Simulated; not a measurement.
# Li8Zn4Si4, a composed functional: a self-consistent calculation at fixed positions

Program: an electronic-structure code (development build), plane waves with its own PAW datasets. The cell is disordered. It was generated, and needn't be a real material.

## Input

Lengths are in Å, energies in eV and positions fractional. Keys for the starting density, mixing and convergence are left out.

```yaml
crystal:
  lattice:
    - [7.064835, -0.566126, 0.406464]
    - [-0.215922, 6.52001, -0.388171]
    - [-0.148656, 1.750028, 6.044671]
  atoms:
    - { symbol: Li, position: [0.132854, 0.413327, 0.658042] }
    - { symbol: Li, position: [0.68273, 0.140041, 0.731608] }
    - { symbol: Zn, position: [0.909876, 0.756401, 0.578684] }
    - { symbol: Zn, position: [0.617736, 0.271122, 0.100191] }
    - { symbol: Li, position: [0.314742, 0.067879, 0.95451] }
    - { symbol: Li, position: [0.285176, 0.433909, 0.0834] }
    - { symbol: Zn, position: [0.746946, 0.811445, 0.197849] }
    - { symbol: Zn, position: [0.442695, 0.926729, 0.359721] }
    - { symbol: Si, position: [0.122943, 0.767461, 0.244472] }
    - { symbol: Si, position: [0.172614, 0.136774, 0.42522] }
    - { symbol: Li, position: [0.843006, 0.428854, 0.378488] }
    - { symbol: Li, position: [0.967262, 0.174743, 0.037113] }
    - { symbol: Li, position: [0.581604, 0.629674, 0.80837] }
    - { symbol: Li, position: [0.478062, 0.511711, 0.433869] }
    - { symbol: Si, position: [0.965272, 0.581916, 0.976221] }
    - { symbol: Si, position: [0.260024, 0.782025, 0.725487] }
kpoints:
  mp_grid: { grid: [3, 3, 3], shift: [0.0, 0.0, 0.0] }
magnetization:
  spin_polarized: false
scf:
  occupations: { method: fermi_dirac }
  lower_state_search: "off"
hamiltonian:
  pseudopotentials: { kind: paw }
  xc: { exchange: { rpw86: 0.34, rpbe: 0.66 }, correlation: pbe }
basis:
  ecutwfc: 420
```

## Result

- Free energy: -17541.9950 eV per cell, -1096.3747 eV per atom (its zero depends on the PAW datasets)
- Energy extrapolated to zero smearing: -17541.9086 eV per cell
- Valence electrons: 88
- k-points at the start of the run: 14
- Spin: not polarised

Electrons near each atom are the smooth valence density's integral over a sphere (radii in Å: Li 1.40, Zn 1.40, Si 1.40). The spheres may overlap, only waves up to 11 Å⁻¹ are summed, and the values aren't ionic charges.

| Atom | Electrons |
|---|---|
| Li 1 | 2.74 |
| Li 2 | 2.42 |
| Zn 3 | 11.26 |
| Zn 4 | 11.14 |
| Li 5 | 2.74 |
| Li 6 | 2.77 |
| Zn 7 | 11.16 |
| Zn 8 | 11.30 |
| Si 9 | 3.23 |
| Si 10 | 3.03 |
| Li 11 | 2.75 |
| Li 12 | 2.75 |
| Li 13 | 2.66 |
| Li 14 | 2.58 |
| Si 15 | 3.24 |
| Si 16 | 3.17 |

Long-wave Fourier components of the smooth valence density, as its integral over the cell times exp(-iG·r), in electrons:

| h k l | d, Å | Re | Im |
|---|---|---|---|
| 1 0 0 | 7.047 | -4.54 | 12.2 |
| 0 1 0 | 6.327 | 7.06 | 13.5 |
| 0 0 1 | 6.135 | -1.98 | -17.7 |
| 1 -1 0 | 5.019 | -2.38 | -11.8 |
| 0 1 1 | 4.998 | -4.05 | -25.0 |
| 1 0 1 | 4.712 | 1.49 | 17.5 |
| 1 0 -1 | 4.547 | -12.7 | -6.57 |
| 1 1 0 | 4.448 | -12.1 | 8.00 |
| 1 -1 -1 | 4.210 | -1.73 | -1.20 |
| 0 1 -1 | 3.982 | -4.44 | -7.72 |
| 1 1 1 | 3.955 | 6.54 | 10.3 |
| 1 -1 1 | 3.624 | 0.07 | 3.52 |
| 2 0 0 | 3.523 | 0.77 | 3.23 |
| 1 1 -1 | 3.328 | 11.1 | -1.70 |

This state isn't known to be the ground state.
